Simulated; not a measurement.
# C2Rb2Pt, r2SCAN: a self-consistent calculation at fixed positions

Program: an electronic-structure code (development build), plane waves with its own PAW datasets. The cell is a known structure type with other elements put in, at an estimated volume. It was generated, and needn't be a real material.

## Input

Lengths are in Å, energies in eV and positions fractional. Keys for the starting density, mixing and convergence are left out.

```yaml
crystal:
  lattice:
    - [5.507444, 0.0, 0.0]
    - [-2.753722, 4.769587, 0.0]
    - [0.0, 0.0, 5.115473]
  atoms:
    - { symbol: C, position: [0.0, 0.0, 0.3795] }
    - { symbol: C, position: [0.0, 0.0, 0.6205] }
    - { symbol: Rb, position: [0.3333, 0.6667, 0.2683] }
    - { symbol: Rb, position: [0.6667, 0.3333, 0.7317] }
    - { symbol: Pt, position: [0.0, 0.0, 0.0] }
kpoints:
  mp_grid: { grid: [4, 4, 4], shift: [0.0, 0.0, 0.5] }
magnetization:
  spin_polarized: false
scf:
  occupations: { method: fermi_dirac, width: 0.0765 }
  lower_state_search: "off"
hamiltonian:
  pseudopotentials: { kind: paw }
  xc: r2scan
basis:
  ecutwfc: 500
```

## Result

- Free energy: -19596.8616 eV per cell, -3919.3723 eV per atom (its zero depends on the PAW datasets)
- Energy extrapolated to zero smearing: -19596.8616 eV per cell
- Valence electrons: 44
- k-points at the start of the run: 20
- Spin: not polarised

Electrons near each atom are the smooth valence density's integral over a sphere (radii in Å: C 1.06, Rb 1.40, Pt 1.40). The spheres may overlap, only waves up to 11 Å⁻¹ are summed, and the values aren't ionic charges.

| Atom | Electrons |
|---|---|
| C 1 | 4.45 |
| C 2 | 4.45 |
| Rb 3 | 7.47 |
| Rb 4 | 7.47 |
| Pt 5 | 17.39 |

Long-wave Fourier components of the smooth valence density, as its integral over the cell times exp(-iG·r), in electrons:

| h k l | d, Å | Re | Im |
|---|---|---|---|
| 0 0 1 | 5.115 | 8.71 | 0.00 |
| 1 0 0 | 4.770 | 15.1 | 0.00 |
| 0 1 0 | 4.770 | 15.1 | 0.00 |
| 1 -1 0 | 4.770 | 15.1 | 0.00 |
| 1 0 1 | 3.489 | 0.39 | 0.00 |
| 1 0 -1 | 3.489 | 17.5 | 0.00 |
| 0 1 1 | 3.489 | 17.5 | 0.00 |
| 0 1 -1 | 3.489 | 0.39 | 0.00 |
| 1 -1 1 | 3.489 | 17.5 | 0.00 |
| 1 -1 -1 | 3.489 | 0.39 | 0.00 |
| 1 1 0 | 2.754 | 21.4 | 0.00 |
| 2 -1 0 | 2.754 | 21.4 | 0.00 |
| 1 -2 0 | 2.754 | 21.4 | 0.00 |
| 0 0 2 | 2.558 | 3.12 | 0.00 |

This state isn't known to be the ground state.
